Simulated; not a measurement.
# SO2Sm2, PBE with spin-orbit coupling: a self-consistent calculation at fixed positions

Program: an electronic-structure code (development build), plane waves with its own PAW datasets. The cell is strained, with displaced atoms. It was generated, and needn't be a real material.

## Input

Lengths are in Å, energies in eV and positions fractional. Keys for the starting density, mixing and convergence are left out.

```yaml
crystal:
  lattice:
    - [1.983346, 3.303879, -0.013074]
    - [-2.044713, 3.33931, -0.047493]
    - [0.059381, -0.060329, 7.023981]
  atoms:
    - { symbol: S, position: [0.039075, 0.975945, 0.997934] }
    - { symbol: O, position: [0.358252, 0.338036, 0.619352] }
    - { symbol: O, position: [0.667374, 0.653598, 0.358508] }
    - { symbol: Sm, position: [0.320184, 0.327612, 0.292604], spin: 5, spin_axis: [0.00845, -0.00859, 0.99993] }
    - { symbol: Sm, position: [0.65753, 0.683469, 0.706392], spin: 5, spin_axis: [0.00845, -0.00859, 0.99993] }
kpoints:
  mp_grid: { grid: [5, 5, 3], shift: [0.5, 0.0, 0.5] }
magnetization:
  noncollinear: true
  spin_orbit: true
scf:
  occupations: { method: fermi_dirac }
hamiltonian:
  pseudopotentials: { kind: paw_fr }
  xc: pbe
basis:
  ecutwfc: 420
```

## Result

- Free energy: -18551.9411 eV per cell, -3710.3882 eV per atom (its zero depends on the PAW datasets)
- Energy extrapolated to zero smearing: -18551.7542 eV per cell
- Valence electrons: 50
- k-points at the start of the run: 75
- Spin: spinor wavefunctions
- Total spin moment of the cell: about (0.1, 9.1, 3.8) μB

Electrons near each atom are the smooth valence density's integral over a sphere (radii in Å: S 1.32, O 0.95, Sm 1.40). The spheres may overlap, only waves up to 11 Å⁻¹ are summed, and the values aren't ionic charges. The spin moments are the program's own, under a smooth weight round each atom that overlaps its neighbours', so an atom can show some of a neighbour's spin and they needn't add up to the total.

| Atom | Electrons | Spin moment (x, y, z), μB |
|---|---|---|
| S 1 | 5.29 | 0.00, -0.15, -0.07 |
| O 2 | 5.69 | 0.00, 0.05, 0.02 |
| O 3 | 5.68 | 0.00, 0.04, 0.01 |
| Sm 4 | 13.75 | 0.06, 4.47, 1.82 |
| Sm 5 | 13.71 | 0.04, 4.48, 1.94 |

Long-wave Fourier components of the smooth valence density, as the integral over the cell of the density times exp(-iG·r), in electrons:

| h k l | d, Å | Re | Im |
|---|---|---|---|
| 0 0 1 | 7.022 | -9.96 | -0.51 |
| 0 0 2 | 3.511 | -14.3 | -0.10 |
| 0 1 0 | 3.471 | -10.8 | 0.67 |
| 1 0 0 | 3.417 | -11.9 | -1.00 |
| 1 1 0 | 3.321 | -11.5 | -0.48 |
| 0 1 -1 | 3.141 | 18.5 | -0.19 |
| 0 1 1 | 3.083 | -1.42 | 1.77 |
| 1 0 1 | 3.079 | -0.64 | -1.69 |
| 1 0 -1 | 3.066 | 17.9 | 0.72 |
| 1 1 -1 | 3.023 | 0.11 | -1.72 |
| 1 1 1 | 2.982 | 15.2 | 0.35 |
| 0 1 -2 | 2.498 | 7.27 | -0.52 |
| 1 0 2 | 2.455 | 7.65 | 0.19 |
| 1 0 -2 | 2.442 | 7.58 | -1.93 |

This state isn't known to be the ground state. An open f shell has many self-consistent states, and a run often ends in a higher one.
